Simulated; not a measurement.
# Zn2P2Ca, PBE: a self-consistent calculation at fixed positions

Program: an electronic-structure code (development build), plane waves with its own PAW datasets. The cell is strained, with displaced atoms. It was generated, and needn't be a real material.

## Input

Lengths are in Å, energies in eV and positions fractional. Keys for the starting density, mixing and convergence are left out.

```yaml
crystal:
  lattice:
    - [2.069002, 3.583796, 0.047397]
    - [-2.077, 3.588413, -0.083859]
    - [0.222205, -0.035639, 6.626578]
  atoms:
    - { symbol: Zn, position: [0.329227, 0.338552, 0.624722] }
    - { symbol: Zn, position: [0.660217, 0.66782, 0.371731] }
    - { symbol: P, position: [0.336567, 0.339299, 0.261376] }
    - { symbol: P, position: [0.660051, 0.671682, 0.746617] }
    - { symbol: Ca, position: [0.013446, 0.994575, 0.002652] }
kpoints:
  mp_grid: { grid: [5, 5, 3], shift: [0.0, 0.5, 0.5] }
magnetization:
  spin_polarized: false
scf:
  occupations: { method: gaussian, width: 0.2575 }
  lower_state_search: "off"
hamiltonian:
  pseudopotentials: { kind: paw }
  xc: pbe
basis:
  ecutwfc: 420
```

## Result

- Free energy: -9969.7252 eV per cell, -1993.9450 eV per atom (its zero depends on the PAW datasets)
- Energy extrapolated to zero smearing: -9969.7250 eV per cell
- Valence electrons: 44
- k-points at the start of the run: 38
- Spin: not polarised

Electrons near each atom are the smooth valence density's integral over a sphere (radii in Å: Zn 1.40, P 1.39, Ca 1.40). The spheres may overlap, only waves up to 11 Å⁻¹ are summed, and the values aren't ionic charges.

| Atom | Electrons |
|---|---|
| Zn 1 | 11.33 |
| Zn 2 | 11.32 |
| P 3 | 4.64 |
| P 4 | 4.61 |
| Ca 5 | 8.47 |

Long-wave Fourier components of the smooth valence density, as its integral over the cell times exp(-iG·r), in electrons:

| h k l | d, Å | Re | Im |
|---|---|---|---|
| 0 0 1 | 6.616 | -7.18 | -0.29 |
| 0 1 0 | 3.588 | -5.52 | 0.50 |
| 1 1 0 | 3.586 | -4.86 | -0.38 |
| 1 0 0 | 3.582 | -5.61 | -0.88 |
| 0 0 2 | 3.308 | 1.32 | 0.01 |
| 0 1 -1 | 3.239 | 5.29 | 0.41 |
| 1 0 1 | 3.220 | 19.3 | 0.20 |
| 1 1 -1 | 3.166 | 19.0 | -0.18 |
| 1 1 1 | 3.139 | 4.46 | -0.69 |
| 1 0 -1 | 3.085 | 4.59 | -0.36 |
| 0 1 1 | 3.075 | 19.1 | 0.16 |
| 0 1 -2 | 2.510 | 18.8 | -0.22 |
| 1 0 2 | 2.495 | -6.82 | -1.33 |
| 1 1 -2 | 2.444 | -7.16 | 0.07 |

This state isn't known to be the ground state.
